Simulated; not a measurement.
# P4Ti4, HSE06: a self-consistent calculation at fixed positions

Program: an electronic-structure code (development build), plane waves with its own PAW datasets. The cell is a known structure type with other elements put in, then strained and with its atoms displaced. It was generated, and needn't be a real material.

## Input

Lengths are in Å, energies in eV and positions fractional. Keys for the starting density, mixing and convergence are left out.

```yaml
crystal:
  lattice:
    - [1.768464, 3.057137, -0.046888]
    - [-1.730782, 3.035381, -0.0245]
    - [-0.075447, -0.138892, 11.768075]
  atoms:
    - { symbol: P, position: [0.995512, 0.997606, 0.999284] }
    - { symbol: P, position: [0.017736, 0.98618, 0.499929] }
    - { symbol: P, position: [0.32655, 0.320734, 0.74818] }
    - { symbol: P, position: [0.662546, 0.667665, 0.249601] }
    - { symbol: Ti, position: [0.34831, 0.315216, 0.122722] }
    - { symbol: Ti, position: [0.675515, 0.664932, 0.626296] }
    - { symbol: Ti, position: [0.361557, 0.321567, 0.374468] }
    - { symbol: Ti, position: [0.661408, 0.682099, 0.874663] }
kpoints:
  mp_grid: { grid: [4, 4, 1], shift: [0, 0, 0] }
magnetization:
  spin_polarized: false
scf:
  occupations: { method: fermi_dirac }
hamiltonian:
  pseudopotentials: { kind: paw }
  xc: hse06
basis:
  ecutwfc: 420
```

## Result

The hybrid ran on the mesh above. Its free energy and density were then corrected to a 6×6×2 mesh, by adding the change that a PBE run showed between the two meshes.

- Free energy: -13030.3528 eV per cell, -1628.7941 eV per atom (its zero depends on the PAW datasets)
- Valence electrons: 68
- k-points at the start of the run: 10
- Spin: not polarised

Electrons near each atom are the smooth valence density's integral over a sphere (radii in Å: P 1.39, Ti 1.40). The spheres may overlap, only waves up to 11 Å⁻¹ are summed, and the values aren't ionic charges.

| Atom | Electrons |
|---|---|
| P 1 | 4.89 |
| P 2 | 4.86 |
| P 3 | 4.90 |
| P 4 | 4.87 |
| Ti 5 | 11.04 |
| Ti 6 | 11.06 |
| Ti 7 | 11.04 |
| Ti 8 | 11.04 |

Long-wave Fourier components of the smooth valence density, as its integral over the cell times exp(-iG·r), in electrons:

| h k l | d, Å | Re | Im |
|---|---|---|---|
| 0 0 1 | 11.765 | 0.15 | 0.19 |
| 0 0 2 | 5.883 | -0.04 | -0.07 |
| 0 0 3 | 3.922 | 0.52 | -0.35 |
| 1 0 0 | 3.050 | -14.3 | 0.98 |
| 1 1 0 | 3.046 | -13.1 | 0.58 |
| 0 1 0 | 3.018 | -10.7 | -0.21 |
| 1 0 -1 | 2.969 | 13.7 | -1.57 |
| 1 1 -1 | 2.965 | -15.2 | 1.07 |
| 0 0 4 | 2.941 | -21.3 | -0.19 |
| 1 0 1 | 2.936 | -13.8 | 1.05 |
| 1 1 1 | 2.932 | 13.7 | -1.21 |
| 0 1 -1 | 2.924 | 15.6 | 0.39 |
| 0 1 1 | 2.923 | -14.3 | -0.38 |
| 1 0 -2 | 2.733 | 4.36 | 0.62 |

This state isn't known to be the ground state.
